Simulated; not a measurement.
# Pr2Fe2Si4HHg, PBE: a self-consistent calculation at fixed positions

Program: an electronic-structure code (development build), plane waves with its own PAW datasets. The cell is a stack of two films. It was generated, and needn't be a real material.

## Input

Lengths are in Å, energies in eV and positions fractional. Keys for the starting density, mixing and convergence are left out.

```yaml
crystal:
  lattice:
    - [3.646594, -0.03343, 0.054204]
    - [0.033837, -3.591082, 0.013365]
    - [0.209325, -0.050991, 14.014728]
  atoms:
    - { symbol: Pr, position: [0.656015, 0.937727, 0.610894] }
    - { symbol: Pr, position: [0.097548, 0.34714, 0.16501] }
    - { symbol: Fe, position: [0.616738, 0.394097, 0.379299] }
    - { symbol: Fe, position: [0.060899, 0.888675, 0.400171] }
    - { symbol: Si, position: [0.590918, 0.876383, 0.045021] }
    - { symbol: Si, position: [0.089582, 0.43422, 0.740629] }
    - { symbol: Si, position: [0.579094, 0.920872, 0.290803] }
    - { symbol: Si, position: [0.134756, 0.419499, 0.50998] }
    - { symbol: H, position: [0.377942, 0.107564, 0.852433] }
    - { symbol: Hg, position: [0.87572, 0.597657, 0.945685] }
kpoints:
  mp_grid: { grid: [5, 5, 2], shift: [0.0, 0.0, 0.5] }
magnetization:
  spin_polarized: false
scf:
  occupations: { method: fermi_dirac }
  lower_state_search: "off"
hamiltonian:
  pseudopotentials: { kind: paw }
  xc: pbe
basis:
  ecutwfc: 420
```

## Result

- Free energy: -39198.8624 eV per cell, -3919.8862 eV per atom (its zero depends on the PAW datasets)
- Energy extrapolated to zero smearing: -39198.3840 eV per cell
- Valence electrons: 95
- k-points at the start of the run: 25
- Spin: not polarised

Electrons near each atom are the smooth valence density's integral over a sphere (radii in Å: Pr 1.40, Fe 1.40, Si 1.40, H 0.66, Hg 1.40). The spheres may overlap, only waves up to 11 Å⁻¹ are summed, and the values aren't ionic charges.

| Atom | Electrons |
|---|---|
| Pr 1 | 10.53 |
| Pr 2 | 10.50 |
| Fe 3 | 16.10 |
| Fe 4 | 16.00 |
| Si 5 | 4.14 |
| Si 6 | 2.89 |
| Si 7 | 3.88 |
| Si 8 | 3.58 |
| H 9 | 0.49 |
| Hg 10 | 18.87 |

Long-wave Fourier components of the smooth valence density, as its integral over the cell times exp(-iG·r), in electrons:

| h k l | d, Å | Re | Im |
|---|---|---|---|
| 0 0 1 | 14.010 | -9.72 | -16.2 |
| 0 0 2 | 7.005 | 15.9 | 20.3 |
| 0 0 3 | 4.670 | 17.6 | -4.06 |
| 1 0 0 | 3.645 | 13.4 | 14.7 |
| 0 1 0 | 3.591 | -9.02 | 5.46 |
| 1 0 1 | 3.553 | 5.03 | 0.57 |
| 0 0 4 | 3.502 | -25.7 | 22.4 |
| 1 0 -1 | 3.502 | 15.1 | 3.85 |
| 0 1 1 | 3.484 | -23.2 | 5.29 |
| 0 1 -1 | 3.472 | -7.87 | 1.23 |
| 1 0 2 | 3.273 | -0.08 | 14.6 |
| 0 1 2 | 3.204 | -10.1 | 1.91 |
| 1 0 -2 | 3.195 | 14.6 | 2.95 |
| 0 1 -2 | 3.186 | 2.67 | 19.9 |

This state isn't known to be the ground state.
